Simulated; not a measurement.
# Sr4N8, r2SCAN: a self-consistent calculation at fixed positions

Program: an electronic-structure code (development build), plane waves with its own PAW datasets. The cell is a known structure type with other elements put in, then strained and with its atoms displaced. It was generated, and needn't be a real material.

## Input

Lengths are in Å, energies in eV and positions fractional. Keys for the starting density, mixing and convergence are left out.

```yaml
crystal:
  lattice:
    - [8.949433, -0.026876, 0.016409]
    - [-0.010726, 3.589007, 0.002813]
    - [0.01116, 0.004794, 6.12723]
  atoms:
    - { symbol: Sr, position: [0.172496, 0.236057, 0.128022] }
    - { symbol: Sr, position: [0.336694, 0.727507, 0.638793] }
    - { symbol: Sr, position: [0.670819, 0.248948, 0.362976] }
    - { symbol: Sr, position: [0.840662, 0.768078, 0.859011] }
    - { symbol: "N", position: [0.403752, 0.235732, 0.367083] }
    - { symbol: "N", position: [0.109073, 0.749415, 0.901634] }
    - { symbol: "N", position: [0.891432, 0.259924, 0.121727] }
    - { symbol: "N", position: [0.605931, 0.751898, 0.630142] }
    - { symbol: "N", position: [0.378986, 0.235778, 0.887354] }
    - { symbol: "N", position: [0.12738, 0.756247, 0.382511] }
    - { symbol: "N", position: [0.881761, 0.245428, 0.604874] }
    - { symbol: "N", position: [0.625218, 0.743843, 0.128666] }
kpoints:
  mp_grid: { grid: [2, 5, 3], shift: [0.0, 0.0, 0.0] }
magnetization:
  spin_polarized: false
scf:
  occupations: { method: fermi_dirac }
  lower_state_search: "off"
hamiltonian:
  pseudopotentials: { kind: paw }
  xc: r2scan
basis:
  ecutwfc: 500
```

## Result

- Free energy: -17274.1254 eV per cell, -1439.5105 eV per atom (its zero depends on the PAW datasets)
- Energy extrapolated to zero smearing: -17273.8210 eV per cell
- Valence electrons: 80
- k-points at the start of the run: 16
- Spin: not polarised

Electrons near each atom are the smooth valence density's integral over a sphere (radii in Å: Sr 1.40, N 1.02). The spheres may overlap, only waves up to 11 Å⁻¹ are summed, and the values aren't ionic charges.

| Atom | Electrons |
|---|---|
| Sr 1 | 8.42 |
| Sr 2 | 8.33 |
| Sr 3 | 8.41 |
| Sr 4 | 8.34 |
| N 5 | 4.40 |
| N 6 | 4.47 |
| N 7 | 4.41 |
| N 8 | 4.41 |
| N 9 | 4.38 |
| N 10 | 4.34 |
| N 11 | 4.36 |
| N 12 | 4.36 |

Long-wave Fourier components of the smooth valence density, as the integral over the cell of the density times exp(-iG·r), in electrons:

| h k l | d, Å | Re | Im |
|---|---|---|---|
| 1 0 0 | 8.949 | -0.16 | -0.05 |
| 0 0 1 | 6.127 | 0.74 | -0.71 |
| 1 0 1 | 5.064 | 10.4 | -1.22 |
| 1 0 -1 | 5.047 | 9.95 | -1.60 |
| 2 0 0 | 4.475 | -8.64 | 0.67 |
| 2 0 1 | 3.620 | -15.3 | 0.51 |
| 2 0 -1 | 3.607 | 14.5 | -1.06 |
| 0 1 0 | 3.589 | 0.96 | -0.04 |
| 1 -1 0 | 3.338 | 0.12 | -0.10 |
| 1 1 0 | 3.324 | 0.82 | 0.35 |
| 0 1 1 | 3.099 | -14.4 | -0.21 |
| 0 1 -1 | 3.095 | 15.6 | 0.23 |
| 0 0 2 | 3.064 | -0.43 | -0.20 |
| 3 0 0 | 2.983 | -0.81 | 0.49 |

This state isn't known to be the ground state.
